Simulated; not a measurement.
# O8CoTa2S2, a composed functional: a self-consistent calculation at fixed positions

Program: an electronic-structure code (development build), plane waves with its own PAW datasets. The cell is a known structure type with other elements put in, at an estimated volume. It was generated, and needn't be a real material.

## Input

Lengths are in Å, energies in eV and positions fractional. Keys for the starting density, mixing and convergence are left out.

```yaml
crystal:
  lattice:
    - [5.22333786, 0.0, 0.0]
    - [2.57345296, 5.39953985, 0.0]
    - [-0.15906266, 2.35851405, 5.77816774]
  atoms:
    - { symbol: O, position: [0.033, 0.2413, 0.9237] }
    - { symbol: O, position: [0.967, 0.7587, 0.0763] }
    - { symbol: Co, position: [0.5, 0.0, 0.0] }
    - { symbol: Ta, position: [0.7374, 0.5335, 0.6644] }
    - { symbol: Ta, position: [0.2626, 0.4665, 0.3356] }
    - { symbol: O, position: [0.5492, 0.2783, 0.6668] }
    - { symbol: O, position: [0.4508, 0.7217, 0.3332] }
    - { symbol: O, position: [0.9554, 0.726, 0.5409] }
    - { symbol: O, position: [0.0446, 0.274, 0.4591] }
    - { symbol: O, position: [0.4868, 0.7506, 0.8065] }
    - { symbol: O, position: [0.5132, 0.2494, 0.1935] }
    - { symbol: S, position: [0.977, 0.074, 0.257] }
    - { symbol: S, position: [0.023, 0.926, 0.743] }
kpoints:
  mp_grid: { grid: [4, 4, 3], shift: [0.0, 0.0, 0.5] }
magnetization:
  spin_polarized: false
scf:
  occupations: { method: fermi_dirac, width: 0.1311 }
  lower_state_search: "off"
hamiltonian:
  pseudopotentials: { kind: paw }
  xc:
    exchange: { pbe: { weight: 1.0, kappa: 0.614, mu: 0.1865 } }
    correlation: lda
basis:
  ecutwfc: 420
```

## Result

- Free energy: -31460.6315 eV per cell, -2420.0486 eV per atom (its zero depends on the PAW datasets)
- Energy extrapolated to zero smearing: -31460.3123 eV per cell
- Valence electrons: 103
- k-points at the start of the run: 26
- Spin: not polarised

Electrons near each atom are the smooth valence density's integral over a sphere (radii in Å: O 0.95, Co 1.39, Ta 1.40, S 1.32). The spheres may overlap, only waves up to 11 Å⁻¹ are summed, and the values aren't ionic charges.

| Atom | Electrons |
|---|---|
| O 1 | 5.66 |
| O 2 | 5.66 |
| Co 3 | 16.10 |
| Ta 4 | 11.70 |
| Ta 5 | 11.70 |
| O 6 | 5.65 |
| O 7 | 5.65 |
| O 8 | 5.68 |
| O 9 | 5.68 |
| O 10 | 5.67 |
| O 11 | 5.67 |
| S 12 | 4.97 |
| S 13 | 4.97 |

Long-wave Fourier components of the smooth valence density, as its integral over the cell times exp(-iG·r), in electrons:

| h k l | d, Å | Re | Im |
|---|---|---|---|
| 0 0 1 | 5.778 | 1.81 | 0.00 |
| 0 1 0 | 4.999 | 0.76 | 0.00 |
| 0 1 1 | 4.778 | 21.2 | 0.00 |
| 1 1 0 | 4.634 | -9.67 | 0.00 |
| 1 0 0 | 4.623 | -8.37 | 0.00 |
| 1 0 -1 | 4.015 | 1.97 | 0.00 |
| 1 1 1 | 3.920 | 3.28 | 0.00 |
| 1 1 -1 | 3.372 | -26.0 | 0.00 |
| 1 0 1 | 3.307 | -25.0 | 0.00 |
| 0 1 -1 | 3.225 | 25.9 | 0.00 |
| 0 1 2 | 3.050 | 14.9 | 0.00 |
| 1 -1 -1 | 2.935 | -23.7 | 0.00 |
| 1 2 1 | 2.902 | -23.9 | 0.00 |
| 0 0 2 | 2.889 | 3.41 | 0.00 |

This state isn't known to be the ground state.
